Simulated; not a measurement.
# MnAu2Te4, r2SCAN: a self-consistent calculation at fixed positions

Program: an electronic-structure code (development build), plane waves with its own PAW datasets. The cell is a known structure type with other elements put in, at an estimated volume. It was generated, and needn't be a real material.

## Input

Lengths are in Å, energies in eV and positions fractional. Keys for the starting density, mixing and convergence are left out.

```yaml
crystal:
  lattice:
    - [2.103337, 3.643082, 0.0]
    - [-2.103337, 3.643082, 0.0]
    - [0.0, -2.428721, 13.237058]
  atoms:
    - { symbol: Mn, position: [0.0, 0.0, 0.0] }
    - { symbol: Au, position: [0.4249, 0.4249, 0.2747] }
    - { symbol: Au, position: [0.5751, 0.5751, 0.7253] }
    - { symbol: Te, position: [0.1333, 0.1333, 0.3999] }
    - { symbol: Te, position: [0.8667, 0.8667, 0.6001] }
    - { symbol: Te, position: [0.2944, 0.2944, 0.8832] }
    - { symbol: Te, position: [0.7056, 0.7056, 0.1168] }
kpoints:
  mp_grid: { grid: [5, 5, 2], shift: [0.0, 0.0, 0.0] }
magnetization:
  spin_polarized: false
scf:
  occupations: { method: fermi_dirac }
  lower_state_search: "off"
hamiltonian:
  pseudopotentials: { kind: paw }
  xc: r2scan
basis:
  ecutwfc: 500
```

## Result

- Free energy: -58207.0891 eV per cell, -8315.2984 eV per atom (its zero depends on the PAW datasets)
- Energy extrapolated to zero smearing: -58206.8933 eV per cell
- Valence electrons: 117
- k-points at the start of the run: 18
- Spin: not polarised

Electrons near each atom are the smooth valence density's integral over a sphere (radii in Å: Mn 1.40, Au 1.40, Te 1.40). The spheres may overlap, only waves up to 11 Å⁻¹ are summed, and the values aren't ionic charges.

| Atom | Electrons |
|---|---|
| Mn 1 | 14.04 |
| Au 2 | 17.66 |
| Au 3 | 17.66 |
| Te 4 | 13.88 |
| Te 5 | 13.88 |
| Te 6 | 14.00 |
| Te 7 | 14.00 |

Long-wave Fourier components of the smooth valence density, as its integral over the cell times exp(-iG·r), in electrons:

| h k l | d, Å | Re | Im |
|---|---|---|---|
| 0 0 1 | 13.237 | 6.91 | 0.00 |
| 0 0 2 | 6.619 | -7.22 | 0.00 |
| 0 0 3 | 4.412 | 19.1 | 0.00 |
| 0 1 0 | 3.628 | -4.13 | 0.00 |
| 1 1 -1 | 3.628 | -4.13 | 0.00 |
| 1 0 0 | 3.628 | -4.13 | 0.00 |
| 0 1 -1 | 3.583 | 6.69 | 0.00 |
| 1 1 0 | 3.583 | 6.69 | 0.00 |
| 1 0 -1 | 3.583 | 6.69 | 0.00 |
| 0 1 1 | 3.420 | -8.02 | 0.00 |
| 1 1 -2 | 3.420 | -8.02 | 0.00 |
| 1 0 1 | 3.420 | -8.02 | 0.00 |
| 0 1 -2 | 3.311 | -1.16 | 0.00 |
| 1 1 1 | 3.311 | -1.16 | 0.00 |

This state isn't known to be the ground state.
